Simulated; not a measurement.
# Ag4Cl4, r2SCAN: a self-consistent calculation at fixed positions

Program: an electronic-structure code (development build), plane waves with its own PAW datasets. The cell is strained, with displaced atoms. It was generated, and needn't be a real material.

## Input

Lengths are in Å, energies in eV and positions fractional. Keys for the starting density, mixing and convergence are left out.

```yaml
crystal:
  lattice:
    - [-2.741528, 2.748764, 5.471247]
    - [2.720676, -2.712192, 5.442534]
    - [2.724468, 2.723845, 0.00393]
  atoms:
    - { symbol: Ag, position: [0.993486, 0.005028, 0.990197] }
    - { symbol: Ag, position: [0.015411, 0.485841, 0.47605] }
    - { symbol: Ag, position: [0.490018, 0.012925, 0.528782] }
    - { symbol: Ag, position: [0.487384, 0.512524, 0.011644] }
    - { symbol: Cl, position: [0.247132, 0.258912, 0.013157] }
    - { symbol: Cl, position: [0.250116, 0.744724, 0.525494] }
    - { symbol: Cl, position: [0.736207, 0.259288, 0.531237] }
    - { symbol: Cl, position: [0.744842, 0.751286, 0.991858] }
kpoints:
  mp_grid: { grid: [3, 3, 5], shift: [0.5, 0.0, 0.5] }
magnetization:
  spin_polarized: false
scf:
  occupations: { method: fermi_dirac, width: 0.0705 }
  lower_state_search: "off"
hamiltonian:
  pseudopotentials: { kind: paw }
  xc: r2scan
basis:
  ecutwfc: 500
```

## Result

- Free energy: -34754.7860 eV per cell, -4344.3482 eV per atom (its zero depends on the PAW datasets)
- Energy extrapolated to zero smearing: -34754.7860 eV per cell
- Valence electrons: 104
- k-points at the start of the run: 23
- Spin: not polarised

Electrons near each atom are the smooth valence density's integral over a sphere (radii in Å: Ag 1.40, Cl 1.28). The spheres may overlap, only waves up to 11 Å⁻¹ are summed, and the values aren't ionic charges.

| Atom | Electrons |
|---|---|
| Ag 1 | 17.88 |
| Ag 2 | 17.93 |
| Ag 3 | 17.91 |
| Ag 4 | 17.94 |
| Cl 5 | 6.29 |
| Cl 6 | 6.27 |
| Cl 7 | 6.25 |
| Cl 8 | 6.24 |

Long-wave Fourier components of the smooth valence density, as its integral over the cell times exp(-iG·r), in electrons:

| h k l | d, Å | Re | Im |
|---|---|---|---|
| 1 0 0 | 6.327 | -0.63 | -3.37 |
| 0 1 0 | 6.283 | -0.79 | -2.06 |
| 1 1 0 | 5.457 | 0.00 | 1.03 |
| 1 -1 0 | 3.862 | 0.22 | 4.00 |
| 0 0 1 | 3.853 | 0.47 | 1.77 |
| 2 1 0 | 3.300 | 0.06 | 1.58 |
| 1 0 1 | 3.292 | -0.53 | -1.04 |
| 1 0 -1 | 3.289 | 1.11 | 4.36 |
| 0 1 1 | 3.286 | 0.00 | 9.08 |
| 0 1 -1 | 3.282 | 0.53 | -3.30 |
| 1 2 0 | 3.282 | 0.11 | 3.14 |
| 2 0 0 | 3.163 | 37.0 | 1.24 |
| 1 1 1 | 3.150 | 37.1 | 0.52 |
| 1 1 -1 | 3.144 | 37.2 | -1.29 |

This state isn't known to be the ground state.
